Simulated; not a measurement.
# NaFeO2, B3LYP: a self-consistent calculation at fixed positions

Program: an electronic-structure code (development build), plane waves with its own PAW datasets. The cell is a known structure type with other elements put in, at an estimated volume. It was generated, and needn't be a real material.

## Input

Lengths are in Å, energies in eV and positions fractional. Keys for the starting density, mixing and convergence are left out.

```yaml
crystal:
  lattice:
    - [1.405332, 2.434105, 0.0]
    - [-1.405332, 2.434105, 0.0]
    - [0.0, -1.622737, 5.187507]
  atoms:
    - { symbol: Na, position: [0.0, 0.0, 0.0] }
    - { symbol: Fe, position: [0.5, 0.5, 0.5], spin: 4.0 }
    - { symbol: O, position: [0.228, 0.228, 0.684] }
    - { symbol: O, position: [0.772, 0.772, 0.316] }
kpoints:
  mp_grid: { grid: [5, 5, 2], shift: [0, 0, 0] }
magnetization:
  spin_polarized: true
scf:
  occupations: { method: gaussian, width: 0.0118 }
hamiltonian:
  pseudopotentials: { kind: paw }
  xc: b3lyp
basis:
  ecutwfc: 420
```

## Result

The hybrid ran on the mesh above. Its free energy and density were then corrected to a 7×7×4 mesh, by adding the change that a BLYP run showed between the two meshes.

- Free energy: -7115.7605 eV per cell, -1778.9401 eV per atom (its zero depends on the PAW datasets)
- Valence electrons: 37
- k-points at the start of the run: 18
- Spin: collinear
- Total spin moment of the cell: about 1.0 μB

Electrons near each atom are the smooth valence density's integral over a sphere (radii in Å: Na 1.40, Fe 1.40, O 0.95). The spheres may overlap, only waves up to 11 Å⁻¹ are summed, and the values aren't ionic charges. The spin moments are the program's own, from other spheres that don't overlap.

| Atom | Electrons | Spin moment, μB |
|---|---|---|
| Na 1 | 8.67 | 0.00 |
| Fe 2 | 17.40 | 0.88 |
| O 3 | 5.88 | 0.00 |
| O 4 | 5.88 | 0.00 |

Long-wave Fourier components of the smooth valence density, as its integral over the cell times exp(-iG·r), in electrons:

| h k l | d, Å | Re | Im |
|---|---|---|---|
| 0 0 1 | 5.188 | -10.5 | 0.00 |
| 0 0 2 | 2.594 | 11.0 | 0.00 |
| 1 0 0 | 2.405 | -2.75 | 0.00 |
| 0 1 0 | 2.405 | -2.75 | 0.00 |
| 1 1 -1 | 2.405 | -2.75 | 0.00 |
| 1 0 -1 | 2.323 | 8.37 | 0.00 |
| 0 1 -1 | 2.323 | 8.37 | 0.00 |
| 1 1 0 | 2.323 | 8.37 | 0.00 |
| 1 0 1 | 2.063 | 19.6 | 0.00 |
| 1 1 -2 | 2.063 | 19.6 | 0.00 |
| 0 1 1 | 2.063 | 19.6 | 0.00 |
| 1 0 -2 | 1.917 | 0.69 | 0.00 |
| 0 1 -2 | 1.917 | 0.69 | 0.00 |
| 1 1 1 | 1.917 | 0.69 | 0.00 |

This state isn't known to be the ground state. A hybrid can settle in a wrong state on a partly filled d or f shell, so these values are doubtful.
